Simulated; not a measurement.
# Co2Dy2Si4, PBE: a self-consistent calculation at fixed positions

Program: an electronic-structure code (development build), plane waves with its own PAW datasets. The cell matches entry 1541018 of the Crystallography Open Database, at 0.976 times its volume per atom.

## Input

Lengths are in Å, energies in eV and positions fractional. Keys for the starting density, mixing and convergence are left out.

```yaml
crystal:
  lattice:
    - [1.97788386, 8.04693218, 0.0]
    - [1.97788386, -8.04693218, 0.0]
    - [0.0, 0.0, -3.9101395]
  atoms:
    - { symbol: Co, position: [0.66, 0.34, 0.25] }
    - { symbol: Co, position: [0.34, 0.66, 0.75] }
    - { symbol: Dy, position: [0.102, 0.898, 0.75] }
    - { symbol: Dy, position: [0.898, 0.102, 0.25] }
    - { symbol: Si, position: [0.473, 0.527, 0.75] }
    - { symbol: Si, position: [0.527, 0.473, 0.25] }
    - { symbol: Si, position: [0.252, 0.748, 0.25] }
    - { symbol: Si, position: [0.748, 0.252, 0.75] }
kpoints:
  mp_grid: { grid: [5, 5, 5], shift: [0.5, 0.5, 0.0] }
magnetization:
  spin_polarized: true
scf:
  occupations: { method: fermi_dirac }
hamiltonian:
  pseudopotentials: { kind: paw }
  xc: pbe
basis:
  ecutwfc: 420
```

## Result

- Free energy: -34010.5281 eV per cell, -4251.3160 eV per atom (its zero depends on the PAW datasets)
- Energy extrapolated to zero smearing: -34010.3274 eV per cell
- Valence electrons: 90
- k-points at the start of the run: 27
- Spin: collinear
- Total spin moment of the cell: about 9.8 μB

Electrons near each atom are the smooth valence density's integral over a sphere (radii in Å: Co 1.39, Dy 1.40, Si 1.40). The spheres may overlap, only waves up to 11 Å⁻¹ are summed, and the values aren't ionic charges. The spin moments are the program's own, from other spheres that don't overlap.

| Atom | Electrons | Spin moment, μB |
|---|---|---|
| Co 1 | 17.14 | 0.15 |
| Co 2 | 17.14 | 0.15 |
| Dy 3 | 17.92 | 4.76 |
| Dy 4 | 17.92 | 4.76 |
| Si 5 | 4.17 | -0.01 |
| Si 6 | 4.17 | -0.01 |
| Si 7 | 3.51 | -0.01 |
| Si 8 | 3.51 | -0.01 |

Long-wave Fourier components of the smooth valence density, as its integral over the cell times exp(-iG·r), in electrons:

| h k l | d, Å | Re | Im |
|---|---|---|---|
| 1 -1 0 | 8.047 | -3.63 | 0.00 |
| 2 -2 0 | 4.024 | -36.4 | 0.00 |
| 0 1 0 | 3.841 | 4.60 | 0.00 |
| 1 0 0 | 3.841 | 4.60 | 0.00 |
| 1 -1 1 | 3.517 | 1.06 | 0.00 |
| 1 -1 -1 | 3.517 | -1.06 | 0.00 |
| 1 -2 0 | 3.184 | 14.7 | 0.00 |
| 2 -1 0 | 3.184 | 14.7 | 0.00 |
| 2 -2 1 | 2.804 | 30.6 | 0.00 |
| 2 -2 -1 | 2.804 | -30.6 | 0.00 |
| 0 1 1 | 2.740 | -32.9 | 0.00 |
| 0 1 -1 | 2.740 | 32.9 | 0.00 |
| 1 0 1 | 2.740 | 32.9 | 0.00 |
| 1 0 -1 | 2.740 | -32.9 | 0.00 |

This state isn't known to be the ground state. An open f shell has many self-consistent states, and a run often ends in a higher one.
